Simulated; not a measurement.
# Sc4Co4O4C4, PBE +U: a self-consistent calculation at fixed positions

Program: an electronic-structure code (development build), plane waves with its own PAW datasets. The cell is a known structure type with other elements put in, at an estimated volume. It was generated, and needn't be a real material.

## Input

Lengths are in Å, energies in eV and positions fractional. Keys for the starting density, mixing and convergence are left out.

```yaml
crystal:
  lattice:
    - [0.0, 5.51738327, 0.0]
    - [3.18546949, 0.0, 0.0]
    - [0.0, -1.83912742, 9.80946641]
  atoms:
    - { symbol: Sc, position: [0.0, 0.0, 0.0], spin: 0.0 }
    - { symbol: Sc, position: [0.5, 0.5, 0.0], spin: 0.0 }
    - { symbol: Sc, position: [0.0, 0.5, 0.5], spin: 0.0 }
    - { symbol: Sc, position: [0.5, 0.0, 0.5], spin: 0.0 }
    - { symbol: Co, position: [0.23919, 0.5, 0.21757], spin: 3.0 }
    - { symbol: Co, position: [0.73919, 0.0, 0.21757], spin: 3.0 }
    - { symbol: Co, position: [0.26081, 0.0, 0.78243], spin: 3.0 }
    - { symbol: Co, position: [0.76081, 0.5, 0.78243], spin: 3.0 }
    - { symbol: O, position: [0.19972, 0.0, 0.59916], spin: 0.0 }
    - { symbol: O, position: [0.69972, 0.5, 0.59916], spin: 0.0 }
    - { symbol: O, position: [0.30028, 0.5, 0.40084], spin: 0.0 }
    - { symbol: O, position: [0.80028, 0.0, 0.40084], spin: 0.0 }
    - { symbol: C, position: [0.11816, 0.5, 0.85448], spin: 0.0 }
    - { symbol: C, position: [0.61816, 0.0, 0.85448], spin: 0.0 }
    - { symbol: C, position: [0.38184, 0.0, 0.14552], spin: 0.0 }
    - { symbol: C, position: [0.88184, 0.5, 0.14552], spin: 0.0 }
kpoints:
  mp_grid: { grid: [4, 6, 2], shift: [0.0, 0.5, 0.0] }
magnetization:
  spin_polarized: true
scf:
  occupations: { method: fermi_dirac }
hamiltonian:
  pseudopotentials: { kind: paw }
  xc: pbe
  hubbard:
    projectors: all-electron-ortho-atomic
    sites: [{ species: Co, l: d, u_eff: 6.71 }]
basis:
  ecutwfc: 420
```

## Result

- Free energy: -32314.1856 eV per cell, -2019.6366 eV per atom (its zero depends on the PAW datasets)
- Energy extrapolated to zero smearing: -32314.1449 eV per cell
- Valence electrons: 152
- k-points at the start of the run: 18
- Spin: collinear
- Total spin moment of the cell: about 8.0 μB

Electrons near each atom are the smooth valence density's integral over a sphere (radii in Å: Sc 1.40, Co 1.39, O 0.95, C 1.06). The spheres may overlap, only waves up to 11 Å⁻¹ are summed, and the values aren't ionic charges. The spin moments are the program's own, from other spheres that don't overlap.

| Atom | Electrons | Spin moment, μB |
|---|---|---|
| Sc 1 | 10.05 | 0.10 |
| Sc 2 | 10.05 | 0.10 |
| Sc 3 | 10.23 | 0.02 |
| Sc 4 | 10.23 | 0.02 |
| Co 5 | 17.48 | 2.00 |
| Co 6 | 17.48 | 2.00 |
| Co 7 | 17.48 | 2.00 |
| Co 8 | 17.48 | 2.00 |
| O 9 | 5.85 | 0.04 |
| O 10 | 5.85 | 0.04 |
| O 11 | 5.85 | 0.04 |
| O 12 | 5.85 | 0.04 |
| C 13 | 3.87 | -0.35 |
| C 14 | 3.87 | -0.35 |
| C 15 | 3.87 | -0.35 |
| C 16 | 3.87 | -0.35 |

Long-wave Fourier components of the smooth valence density, as its integral over the cell times exp(-iG·r), in electrons:

| h k l | d, Å | Re | Im |
|---|---|---|---|
| 0 0 1 | 9.809 | 3.76 | 0.00 |
| 0 0 2 | 4.905 | -16.6 | 0.00 |
| 0 0 3 | 3.270 | -34.2 | 0.00 |
| 1 1 0 | 2.747 | -4.33 | 0.00 |
| 1 -1 0 | 2.747 | -4.33 | 0.00 |
| 2 0 -1 | 2.747 | -4.33 | 0.00 |
| 1 1 -1 | 2.712 | -36.6 | 0.00 |
| 1 -1 -1 | 2.712 | -36.6 | 0.00 |
| 2 0 0 | 2.711 | -36.6 | 0.00 |
| 1 1 1 | 2.583 | 63.3 | 0.00 |
| 1 -1 1 | 2.583 | 63.3 | 0.00 |
| 2 0 -2 | 2.583 | 63.3 | 0.00 |
| 1 1 -2 | 2.498 | 7.21 | 0.00 |
| 1 -1 -2 | 2.498 | 7.21 | 0.00 |

This state isn't known to be the ground state.
